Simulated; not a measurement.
# Te2Pr2, a composed functional: a self-consistent calculation at fixed positions

Program: an electronic-structure code (development build), plane waves with its own PAW datasets. The cell is a known structure type with other elements put in, at an estimated volume. It was generated, and needn't be a real material.

## Input

Lengths are in Å, energies in eV and positions fractional. Keys for the starting density, mixing and convergence are left out.

```yaml
crystal:
  lattice:
    - [4.936254, 0.0, 0.0]
    - [2.468127, -6.091184, 0.0]
    - [0.0, 0.0, -4.446747]
  atoms:
    - { symbol: Te, position: [0.413, 0.174, 0.75] }
    - { symbol: Te, position: [0.587, 0.826, 0.25] }
    - { symbol: Pr, position: [0.142, 0.716, 0.75] }
    - { symbol: Pr, position: [0.858, 0.284, 0.25] }
kpoints:
  mp_grid: { grid: [4, 3, 4], shift: [0.0, 0.5, 0.0] }
magnetization:
  spin_polarized: false
scf:
  occupations: { method: gaussian, width: 0.0924 }
  lower_state_search: "off"
hamiltonian:
  pseudopotentials: { kind: paw }
  xc: { exchange: { rpbe: 0.63, slater: 0.37 }, correlation: pbesol }
basis:
  ecutwfc: 420
```

## Result

- Free energy: -27555.2972 eV per cell, -6888.8243 eV per atom (its zero depends on the PAW datasets)
- Energy extrapolated to zero smearing: -27555.1889 eV per cell
- Valence electrons: 58
- k-points at the start of the run: 21
- Spin: not polarised

Electrons near each atom are the smooth valence density's integral over a sphere (radii in Å: Te 1.40, Pr 1.40). The spheres may overlap, only waves up to 11 Å⁻¹ are summed, and the values aren't ionic charges.

| Atom | Electrons |
|---|---|
| Te 1 | 14.16 |
| Te 2 | 14.16 |
| Pr 3 | 10.35 |
| Pr 4 | 10.35 |

Long-wave Fourier components of the smooth valence density, as its integral over the cell times exp(-iG·r), in electrons:

| h k l | d, Å | Re | Im |
|---|---|---|---|
| 0 1 0 | 6.091 | 8.25 | 0.00 |
| 1 0 0 | 4.575 | -10.4 | 0.00 |
| 1 1 0 | 4.575 | -10.4 | 0.00 |
| 0 1 1 | 3.591 | 5.64 | 0.00 |
| 0 1 -1 | 3.591 | -5.64 | 0.00 |
| 1 0 1 | 3.189 | 19.7 | 0.00 |
| 1 0 -1 | 3.189 | -19.7 | 0.00 |
| 1 1 1 | 3.189 | -19.7 | 0.00 |
| 1 1 -1 | 3.189 | 19.7 | 0.00 |
| 1 2 0 | 3.136 | -9.14 | 0.00 |
| 1 -1 0 | 3.136 | -9.14 | 0.00 |
| 0 2 0 | 3.046 | -21.4 | 0.00 |
| 1 2 1 | 2.563 | -20.0 | 0.00 |
| 1 2 -1 | 2.563 | 20.0 | 0.00 |

This state isn't known to be the ground state.
